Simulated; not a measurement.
# Ga8Y4, PBE: a self-consistent calculation at fixed positions

Program: an electronic-structure code (development build), plane waves with its own PAW datasets. The cell is strained, with displaced atoms. It was generated, and needn't be a real material.

## Input

Lengths are in Å, energies in eV and positions fractional. Keys for the starting density, mixing and convergence are left out.

```yaml
crystal:
  lattice:
    - [6.262013, 3.516385, -0.043222]
    - [-2.105159, 3.547252, 0.008566]
    - [-0.05057, -0.00988, 8.231998]
  atoms:
    - { symbol: Ga, position: [0.171807, 0.505784, 0.255064] }
    - { symbol: Ga, position: [0.156071, 0.517424, 0.748564] }
    - { symbol: Ga, position: [0.674668, 0.026137, 0.239815] }
    - { symbol: Ga, position: [0.654715, 0.974357, 0.76386] }
    - { symbol: Ga, position: [0.325946, 0.995024, 0.245819] }
    - { symbol: Ga, position: [0.335641, 0.006022, 0.754481] }
    - { symbol: Ga, position: [0.851601, 0.478698, 0.26352] }
    - { symbol: Ga, position: [0.841334, 0.50432, 0.754791] }
    - { symbol: "Y", position: [0.001372, 0.987497, 0.997448] }
    - { symbol: "Y", position: [0.988932, 0.015925, 0.501873] }
    - { symbol: "Y", position: [0.496871, 0.503866, 0.997067] }
    - { symbol: "Y", position: [0.497741, 0.446163, 0.497604] }
kpoints:
  mp_grid: { grid: [3, 5, 3], shift: [0.0, 0.0, 0.0] }
magnetization:
  spin_polarized: false
scf:
  occupations: { method: fermi_dirac }
  lower_state_search: "off"
hamiltonian:
  pseudopotentials: { kind: paw }
  xc: pbe
basis:
  ecutwfc: 420
```

## Result

- Free energy: -45665.9487 eV per cell, -3805.4957 eV per atom (its zero depends on the PAW datasets)
- Energy extrapolated to zero smearing: -45665.8750 eV per cell
- Valence electrons: 148
- k-points at the start of the run: 23
- Spin: not polarised

Electrons near each atom are the smooth valence density's integral over a sphere (radii in Å: Ga 1.40, Y 1.40). The spheres may overlap, only waves up to 11 Å⁻¹ are summed, and the values aren't ionic charges.

| Atom | Electrons |
|---|---|
| Ga 1 | 12.42 |
| Ga 2 | 12.38 |
| Ga 3 | 12.35 |
| Ga 4 | 12.38 |
| Ga 5 | 12.36 |
| Ga 6 | 12.37 |
| Ga 7 | 12.42 |
| Ga 8 | 12.38 |
| Y 9 | 8.94 |
| Y 10 | 8.94 |
| Y 11 | 8.93 |
| Y 12 | 8.85 |

Long-wave Fourier components of the smooth valence density, as its integral over the cell times exp(-iG·r), in electrons:

| h k l | d, Å | Re | Im |
|---|---|---|---|
| 0 0 1 | 8.232 | 1.35 | 0.33 |
| 1 0 0 | 7.179 | 2.11 | -0.95 |
| 1 0 -1 | 5.443 | -1.19 | 1.37 |
| 1 0 1 | 5.379 | -2.43 | -1.10 |
| 0 1 0 | 4.124 | 0.25 | -2.03 |
| 0 0 2 | 4.116 | -55.3 | 3.97 |
| 0 1 1 | 3.693 | -2.32 | 3.67 |
| 0 1 -1 | 3.681 | 7.64 | 3.53 |
| 1 -1 0 | 3.613 | -18.8 | -1.06 |
| 2 0 0 | 3.590 | -11.3 | 1.86 |
| 1 0 -2 | 3.589 | -0.07 | 0.74 |
| 1 0 2 | 3.553 | -3.48 | 2.16 |
| 1 1 0 | 3.539 | -14.5 | 2.58 |
| 1 -1 -1 | 3.320 | -1.31 | -0.82 |

This state isn't known to be the ground state.
